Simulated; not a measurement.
# Sr2MnO6W, a composed functional: a self-consistent calculation at fixed positions

Program: an electronic-structure code (development build), plane waves with its own PAW datasets. The cell is a known structure type with other elements put in, at an estimated volume. It was generated, and needn't be a real material.

## Input

Lengths are in Å, energies in eV and positions fractional. Keys for the starting density, mixing and convergence are left out.

```yaml
crystal:
  lattice:
    - [0.0, 5.40581932, 0.0]
    - [5.40581932, 0.0, 0.0]
    - [2.70291016, 2.70291016, -4.18978426]
  atoms:
    - { symbol: Sr, position: [0.75, 0.25, 0.5] }
    - { symbol: Sr, position: [0.25, 0.75, 0.5] }
    - { symbol: Mn, position: [0.0, 0.0, 0.0] }
    - { symbol: O, position: [0.276, 0.276, 0.448] }
    - { symbol: O, position: [0.724, 0.724, 0.552] }
    - { symbol: W, position: [0.5, 0.5, 0.0] }
    - { symbol: O, position: [0.213, 0.289, 0.0] }
    - { symbol: O, position: [0.289, 0.787, 0.0] }
    - { symbol: O, position: [0.787, 0.711, 0.0] }
    - { symbol: O, position: [0.711, 0.213, 0.0] }
kpoints:
  mp_grid: { grid: [4, 4, 4], shift: [0.0, 0.0, 0.0] }
magnetization:
  spin_polarized: false
scf:
  occupations: { method: fermi_dirac, width: 0.0344 }
  lower_state_search: "off"
hamiltonian:
  pseudopotentials: { kind: paw }
  xc:
    exchange: { pbe: { weight: 1.0, kappa: 0.718, mu: 0.1387 } }
    correlation: lyp
basis:
  ecutwfc: 420
```

## Result

- Free energy: -24485.5939 eV per cell, -2448.5594 eV per atom (its zero depends on the PAW datasets)
- Energy extrapolated to zero smearing: -24485.5782 eV per cell
- Valence electrons: 85
- k-points at the start of the run: 14
- Spin: not polarised

Electrons near each atom are the smooth valence density's integral over a sphere (radii in Å: Sr 1.40, Mn 1.40, O 0.95, W 1.40). The spheres may overlap, only waves up to 11 Å⁻¹ are summed, and the values aren't ionic charges.

| Atom | Electrons |
|---|---|
| Sr 1 | 8.06 |
| Sr 2 | 8.06 |
| Mn 3 | 15.11 |
| O 4 | 5.76 |
| O 5 | 5.76 |
| W 6 | 13.74 |
| O 7 | 5.77 |
| O 8 | 5.77 |
| O 9 | 5.77 |
| O 10 | 5.77 |

Long-wave Fourier components of the smooth valence density, as the integral over the cell of the density times exp(-iG·r), in electrons:

| h k l | d, Å | Re | Im |
|---|---|---|---|
| 0 1 0 | 4.543 | 0.55 | 0.00 |
| 0 1 1 | 4.543 | 0.55 | 0.00 |
| 1 0 0 | 4.543 | 0.55 | 0.00 |
| 1 0 1 | 4.543 | 0.55 | 0.00 |
| 0 0 1 | 4.190 | 20.0 | 0.00 |
| 1 -1 0 | 3.822 | 17.8 | 0.00 |
| 1 1 1 | 3.822 | 17.8 | 0.00 |
| 1 1 2 | 2.824 | 16.0 | 0.00 |
| 1 -1 1 | 2.824 | 16.0 | 0.00 |
| 1 -1 -1 | 2.824 | 16.0 | 0.00 |
| 1 1 0 | 2.824 | 16.0 | 0.00 |
| 0 2 1 | 2.703 | 17.7 | 0.00 |
| 2 0 1 | 2.703 | 17.7 | 0.00 |
| 0 1 2 | 2.482 | 7.05 | 0.00 |

This state isn't known to be the ground state. Spin polarisation was switched off, and a magnetic state may lie much lower.
